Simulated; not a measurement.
# Cs2SiZnCl6, PBE: a self-consistent calculation at fixed positions

Program: an electronic-structure code (development build), plane waves with its own PAW datasets. The cell is a known structure type with other elements put in, at an estimated volume. It was generated, and needn't be a real material.

## Input

Lengths are in Å, energies in eV and positions fractional. Keys for the starting density, mixing and convergence are left out.

```yaml
crystal:
  lattice:
    - [0.0, 5.170196, 5.170196]
    - [5.170196, 0.0, 5.170196]
    - [5.170196, 5.170196, 0.0]
  atoms:
    - { symbol: Cs, position: [0.25, 0.25, 0.25] }
    - { symbol: Cs, position: [0.75, 0.75, 0.75] }
    - { symbol: Si, position: [0.0, 0.0, 0.0] }
    - { symbol: Zn, position: [0.5, 0.5, 0.5] }
    - { symbol: Cl, position: [0.75373, 0.24627, 0.24627] }
    - { symbol: Cl, position: [0.24627, 0.75373, 0.24627] }
    - { symbol: Cl, position: [0.24627, 0.75373, 0.75373] }
    - { symbol: Cl, position: [0.75373, 0.24627, 0.75373] }
    - { symbol: Cl, position: [0.24627, 0.24627, 0.75373] }
    - { symbol: Cl, position: [0.75373, 0.75373, 0.24627] }
kpoints:
  mp_grid: { grid: [3, 3, 3], shift: [0.0, 0.0, 0.0] }
magnetization:
  spin_polarized: false
scf:
  occupations: { method: fermi_dirac }
  lower_state_search: "off"
hamiltonian:
  pseudopotentials: { kind: paw }
  xc: pbe
basis:
  ecutwfc: 420
```

## Result

- Free energy: -21786.2939 eV per cell, -2178.6294 eV per atom (its zero depends on the PAW datasets)
- Energy extrapolated to zero smearing: -21786.2929 eV per cell
- Valence electrons: 76
- k-points at the start of the run: 4
- Spin: not polarised

Electrons near each atom are the smooth valence density's integral over a sphere (radii in Å: Cs 1.40, Si 1.40, Zn 1.40, Cl 1.28). The spheres may overlap, only waves up to 11 Å⁻¹ are summed, and the values aren't ionic charges.

| Atom | Electrons |
|---|---|
| Cs 1 | 6.68 |
| Cs 2 | 6.68 |
| Si 3 | 2.82 |
| Zn 4 | 10.81 |
| Cl 5 | 6.20 |
| Cl 6 | 6.20 |
| Cl 7 | 6.20 |
| Cl 8 | 6.20 |
| Cl 9 | 6.20 |
| Cl 10 | 6.20 |

Long-wave Fourier components of the smooth valence density, as its integral over the cell times exp(-iG·r), in electrons:

| h k l | d, Å | Re | Im |
|---|---|---|---|
| 0 0 1 | 5.970 | -7.07 | 0.00 |
| 0 1 0 | 5.970 | -7.07 | 0.00 |
| 1 0 0 | 5.970 | -7.07 | 0.00 |
| 1 1 1 | 5.970 | -7.07 | 0.00 |
| 0 1 1 | 5.170 | 11.9 | 0.00 |
| 1 0 1 | 5.170 | 11.9 | 0.00 |
| 1 1 0 | 5.170 | 11.9 | 0.00 |
| 0 1 -1 | 3.656 | 10.0 | 0.00 |
| 1 0 -1 | 3.656 | 10.0 | 0.00 |
| 1 1 2 | 3.656 | 10.0 | 0.00 |
| 1 2 1 | 3.656 | 10.0 | 0.00 |
| 1 -1 0 | 3.656 | 10.0 | 0.00 |
| 2 1 1 | 3.656 | 10.0 | 0.00 |
| 0 1 2 | 3.118 | -7.64 | 0.00 |

This state isn't known to be the ground state.
